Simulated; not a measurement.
# Ag4Tb2, a composed functional: a self-consistent calculation at fixed positions

Program: an electronic-structure code (development build), plane waves with its own PAW datasets. The cell is disordered. It was generated, and needn't be a real material.

## Input

Lengths are in Å, energies in eV and positions fractional. Keys for the starting density, mixing and convergence are left out.

```yaml
crystal:
  lattice:
    - [5.678252, -0.610384, 0.173682]
    - [-0.193306, 5.061732, -0.456641]
    - [-0.515238, -0.525101, 5.60049]
  atoms:
    - { symbol: Ag, position: [0.188206, 0.370613, 0.789423] }
    - { symbol: Ag, position: [0.951621, 0.749145, 0.610674] }
    - { symbol: Ag, position: [0.876904, 0.191159, 0.377515] }
    - { symbol: Ag, position: [0.490056, 0.463666, 0.429554] }
    - { symbol: Tb, position: [0.665961, 0.177235, 0.864258] }
    - { symbol: Tb, position: [0.26774, 0.876679, 0.192041] }
kpoints:
  mp_grid: { grid: [3, 4, 3], shift: [0.0, 0.5, 0.0] }
magnetization:
  spin_polarized: false
scf:
  occupations: { method: fermi_dirac }
hamiltonian:
  pseudopotentials: { kind: paw }
  xc: { exchange: r2scan, correlation: pbe }
basis:
  ecutwfc: 500
```

## Result

- Free energy: -50313.6515 eV per cell, -8385.6086 eV per atom (its zero depends on the PAW datasets)
- Energy extrapolated to zero smearing: -50313.4605 eV per cell
- Valence electrons: 114
- k-points at the start of the run: 18
- Spin: not polarised

Electrons near each atom are the smooth valence density's integral over a sphere (radii in Å: Ag 1.40, Tb 1.40). The spheres may overlap, only waves up to 11 Å⁻¹ are summed, and the values aren't ionic charges.

| Atom | Electrons |
|---|---|
| Ag 1 | 18.09 |
| Ag 2 | 18.05 |
| Ag 3 | 18.12 |
| Ag 4 | 18.06 |
| Tb 5 | 16.70 |
| Tb 6 | 16.68 |

Long-wave Fourier components of the smooth valence density, as its integral over the cell times exp(-iG·r), in electrons:

| h k l | d, Å | Re | Im |
|---|---|---|---|
| 1 0 0 | 5.634 | 7.83 | -1.91 |
| 0 0 1 | 5.541 | -19.7 | 5.23 |
| 0 1 0 | 4.941 | -3.54 | -17.4 |
| 1 0 -1 | 4.116 | -4.54 | -20.6 |
| 0 1 -1 | 4.089 | 6.21 | 6.41 |
| 1 -1 0 | 4.047 | -4.98 | 0.91 |
| 1 0 1 | 3.804 | -12.8 | -0.74 |
| 1 1 0 | 3.453 | 23.6 | 17.1 |
| 1 -1 1 | 3.431 | -24.6 | 8.43 |
| 0 1 1 | 3.386 | 20.3 | -16.4 |
| 1 1 -1 | 3.200 | 18.3 | 25.4 |
| 1 -1 -1 | 3.127 | -18.1 | -2.75 |
| 2 0 0 | 2.817 | -2.81 | 4.78 |
| 0 0 2 | 2.771 | -10.1 | 18.5 |

This state isn't known to be the ground state.
